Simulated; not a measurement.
# Co2V2F4O4, PBE +U: a self-consistent calculation at fixed positions

Program: an electronic-structure code (development build), plane waves with its own PAW datasets. The cell is a known structure type with other elements put in, at an estimated volume. It was generated, and needn't be a real material.

## Input

Lengths are in Å, energies in eV and positions fractional. Keys for the starting density, mixing and convergence are left out.

```yaml
crystal:
  lattice:
    - [0.0, 4.56855581, 0.0]
    - [5.48581273, -2.2842779, 0.0]
    - [1.21659566, 0.0, -4.9171585]
  atoms:
    - { symbol: Co, position: [0.18497, 0.0, 0.75] }
    - { symbol: Co, position: [0.81503, 0.0, 0.25] }
    - { symbol: V, position: [0.5, 0.5, 0.0] }
    - { symbol: V, position: [0.0, 0.5, 0.5] }
    - { symbol: F, position: [0.7438, 0.3928, 0.8171] }
    - { symbol: F, position: [0.351, 0.6072, 0.6829] }
    - { symbol: F, position: [0.2562, 0.6072, 0.1829] }
    - { symbol: F, position: [0.649, 0.3928, 0.3171] }
    - { symbol: O, position: [0.1858, 0.1958, 0.0325] }
    - { symbol: O, position: [0.99, 0.8042, 0.4675] }
    - { symbol: O, position: [0.8142, 0.8042, 0.9675] }
    - { symbol: O, position: [0.01, 0.1958, 0.5325] }
kpoints:
  mp_grid: { grid: [4, 4, 4], shift: [0.0, 0.5, 0.5] }
magnetization:
  spin_polarized: true
scf:
  occupations: { method: fermi_dirac, width: 0.0619 }
hamiltonian:
  pseudopotentials: { kind: paw }
  xc: pbe
  hubbard:
    projectors: all-electron-ortho-atomic
    sites:
      - { species: Co, l: d, u_eff: 6.69 }
      - { species: V, l: d, u_eff: 2.15 }
basis:
  ecutwfc: 420
```

## Result

- Free energy: -21571.9593 eV per cell, -1797.6633 eV per atom (its zero depends on the PAW datasets)
- Energy extrapolated to zero smearing: -21571.9593 eV per cell
- Valence electrons: 112
- k-points at the start of the run: 32 (the crystal's symmetry wasn't imposed)
- Spin: collinear
- Total spin moment of the cell: about 8.0 μB

Electrons near each atom are the smooth valence density's integral over a sphere (radii in Å: Co 1.39, V 1.40, F 0.96, O 0.95). The spheres may overlap, only waves up to 11 Å⁻¹ are summed, and the values aren't ionic charges. The spin moments are the program's own, from other spheres that don't overlap.

| Atom | Electrons | Spin moment, μB |
|---|---|---|
| Co 1 | 16.93 | 2.38 |
| Co 2 | 16.93 | 2.38 |
| V 3 | 14.53 | 0.89 |
| V 4 | 14.53 | 0.89 |
| F 5 | 6.86 | 0.03 |
| F 6 | 6.86 | 0.03 |
| F 7 | 6.86 | 0.03 |
| F 8 | 6.86 | 0.03 |
| O 9 | 5.81 | -0.02 |
| O 10 | 5.81 | -0.02 |
| O 11 | 5.81 | -0.02 |
| O 12 | 5.81 | -0.02 |

Long-wave Fourier components of the smooth valence density, as its integral over the cell times exp(-iG·r), in electrons:

| h k l | d, Å | Re | Im |
|---|---|---|---|
| 0 1 0 | 5.325 | -4.45 | 0.00 |
| 1 0 0 | 4.199 | 18.2 | 0.01 |
| 1 -1 0 | 4.199 | 18.2 | -0.01 |
| 1 0 1 | 3.354 | -0.56 | 0.00 |
| 1 -1 -1 | 3.354 | 0.56 | 0.00 |
| 1 0 -1 | 3.053 | -38.8 | 0.00 |
| 1 -1 1 | 3.053 | 38.8 | 0.00 |
| 1 1 0 | 2.803 | 22.6 | 0.04 |
| 1 -2 0 | 2.803 | 22.6 | -0.04 |
| 0 2 0 | 2.663 | 29.8 | -0.02 |
| 1 1 1 | 2.662 | 31.9 | -0.01 |
| 1 -2 -1 | 2.662 | -31.9 | -0.01 |
| 0 1 2 | 2.469 | -18.4 | 0.01 |
| 0 0 2 | 2.459 | -6.89 | 0.03 |

This state isn't known to be the ground state.
